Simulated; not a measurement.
# Nb4P4, a composed functional: a self-consistent calculation at fixed positions

Program: an electronic-structure code (development build), plane waves with its own PAW datasets. The cell is strained, with displaced atoms. It was generated, and needn't be a real material.

## Input

Lengths are in Å, energies in eV and positions fractional. Keys for the starting density, mixing and convergence are left out.

```yaml
crystal:
  lattice:
    - [-1.552236, 1.747195, 5.872123]
    - [3.253593, 0.063171, 0.025113]
    - [0.126341, 6.741922, 0.109042]
  atoms:
    - { symbol: Nb, position: [0.981386, 0.967288, 0.018976] }
    - { symbol: Nb, position: [0.992229, 3.7e-05, 0.483192] }
    - { symbol: Nb, position: [0.523774, 0.302374, 0.60537] }
    - { symbol: Nb, position: [0.526388, 0.262509, 0.124035] }
    - { symbol: P, position: [0.012477, 0.430681, 0.212686] }
    - { symbol: P, position: [0.016597, 0.524179, 0.769245] }
    - { symbol: P, position: [0.47251, 0.717884, 0.863775] }
    - { symbol: P, position: [0.534168, 0.786475, 0.337784] }
kpoints:
  mp_grid: { grid: [3, 6, 3], shift: [0.5, 0.5, 0.5] }
magnetization:
  spin_polarized: false
scf:
  occupations: { method: fermi_dirac }
  lower_state_search: "off"
hamiltonian:
  pseudopotentials: { kind: paw }
  xc: { exchange: slater, correlation: none }
basis:
  ecutwfc: 420
```

## Result

- Free energy: -20132.5089 eV per cell, -2516.5636 eV per atom (its zero depends on the PAW datasets)
- Energy extrapolated to zero smearing: -20132.4239 eV per cell
- Valence electrons: 72
- k-points at the start of the run: 27
- Spin: not polarised

Electrons near each atom are the smooth valence density's integral over a sphere (radii in Å: Nb 1.40, P 1.39). The spheres may overlap, only waves up to 11 Å⁻¹ are summed, and the values aren't ionic charges.

| Atom | Electrons |
|---|---|
| Nb 1 | 12.28 |
| Nb 2 | 11.51 |
| Nb 3 | 11.70 |
| Nb 4 | 11.92 |
| P 5 | 5.77 |
| P 6 | 4.96 |
| P 7 | 5.02 |
| P 8 | 5.54 |

Long-wave Fourier components of the smooth valence density, as its integral over the cell times exp(-iG·r), in electrons:

| h k l | d, Å | Re | Im |
|---|---|---|---|
| 0 0 1 | 6.420 | 1.08 | -3.82 |
| 1 0 0 | 5.855 | 0.30 | 4.66 |
| 1 0 1 | 5.181 | 3.19 | -1.23 |
| 1 0 -1 | 3.790 | 0.04 | 0.84 |
| 1 0 2 | 3.264 | 12.3 | 11.6 |
| 0 0 2 | 3.210 | 11.0 | -11.2 |
| 0 1 0 | 3.144 | 7.60 | -9.16 |
| 1 -1 0 | 3.122 | 11.3 | -9.55 |
| 2 0 1 | 3.035 | -0.81 | -0.67 |
| 0 1 1 | 2.959 | -1.25 | -1.58 |
| 2 0 0 | 2.927 | 32.1 | -2.67 |
| 1 -1 1 | 2.865 | -1.32 | -0.54 |
| 1 -1 -1 | 2.753 | -1.98 | 0.32 |
| 0 1 -1 | 2.706 | 1.65 | 4.36 |

This state isn't known to be the ground state.
